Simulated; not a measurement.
# F8B4Se2, a composed functional: a self-consistent calculation at fixed positions

Program: an electronic-structure code (development build), plane waves with its own PAW datasets. The cell is a crystal's, with a point defect. It was generated, and needn't be a real material.

## Input

Lengths are in Å, energies in eV and positions fractional. Keys for the starting density, mixing and convergence are left out.

```yaml
crystal:
  lattice:
    - [5.144692, 2.945446, -0.057202]
    - [5.235803, -3.097977, -0.049241]
    - [1.60956, -0.01688, -4.751143]
  atoms:
    - { symbol: F, position: [0.464798, 0.811776, 0.033293] }
    - { symbol: F, position: [0.216499, 0.51527, 0.479198] }
    - { symbol: B, position: [0.501825, 0.199751, 0.99495] }
    - { symbol: F, position: [0.791758, 0.477318, 0.545057] }
    - { symbol: B, position: [0.916841, 0.701539, 0.413249] }
    - { symbol: B, position: [0.281524, 0.070127, 0.114738] }
    - { symbol: B, position: [0.105246, 0.287221, 0.663199] }
    - { symbol: F, position: [0.712955, 0.883126, 0.870681] }
    - { symbol: Se, position: [0.364845, 0.619634, 0.746061] }
    - { symbol: Se, position: [0.649489, 0.360697, 0.246984] }
    - { symbol: F, position: [0.951043, 0.769881, 0.015571] }
    - { symbol: F, position: [0.221882, 0.059946, 0.446892] }
    - { symbol: F, position: [0.027948, 0.235271, 0.976581] }
    - { symbol: F, position: [0.766182, 0.943073, 0.542604] }
kpoints:
  mp_grid: { grid: [4, 4, 4], shift: [0.0, 0.5, 0.0] }
magnetization:
  spin_polarized: false
scf:
  occupations: { method: fermi_dirac, width: 0.1136 }
  lower_state_search: "off"
hamiltonian:
  pseudopotentials: { kind: paw }
  xc: { exchange: slater, correlation: vwn5 }
basis:
  ecutwfc: 420
```

## Result

- Free energy: -17692.4464 eV per cell, -1263.7462 eV per atom (its zero depends on the PAW datasets)
- Energy extrapolated to zero smearing: -17692.3491 eV per cell
- Valence electrons: 100
- k-points at the start of the run: 32
- Spin: not polarised

Electrons near each atom are the smooth valence density's integral over a sphere (radii in Å: F 0.96, B 1.15, Se 1.40). The spheres may overlap, only waves up to 11 Å⁻¹ are summed, and the values aren't ionic charges.

| Atom | Electrons |
|---|---|
| F 1 | 6.81 |
| F 2 | 6.73 |
| B 3 | 2.62 |
| F 4 | 6.67 |
| B 5 | 3.07 |
| B 6 | 3.81 |
| B 7 | 3.07 |
| F 8 | 6.93 |
| Se 9 | 14.92 |
| Se 10 | 15.00 |
| F 11 | 6.69 |
| F 12 | 6.71 |
| F 13 | 6.82 |
| F 14 | 6.80 |

Long-wave Fourier components of the smooth valence density, as its integral over the cell times exp(-iG·r), in electrons:

| h k l | d, Å | Re | Im |
|---|---|---|---|
| 0 1 0 | 5.210 | -9.54 | 5.55 |
| 1 0 0 | 5.076 | -7.34 | 4.13 |
| 1 1 0 | 4.897 | 9.89 | -1.60 |
| 0 0 1 | 4.734 | -0.24 | 3.37 |
| 1 1 1 | 4.159 | -6.61 | -6.74 |
| 0 1 1 | 3.852 | -8.03 | 4.88 |
| 1 0 1 | 3.808 | 6.28 | 2.75 |
| 0 1 -1 | 3.236 | 25.0 | 5.87 |
| 1 0 -1 | 3.196 | -11.2 | 2.30 |
| 1 -1 0 | 3.021 | 2.34 | 7.48 |
| 1 1 -1 | 2.951 | 2.46 | -0.01 |
| 1 2 0 | 2.908 | -33.7 | -4.74 |
| 1 2 1 | 2.883 | -23.4 | -8.43 |
| 2 1 0 | 2.838 | -20.4 | -0.32 |

This state isn't known to be the ground state.
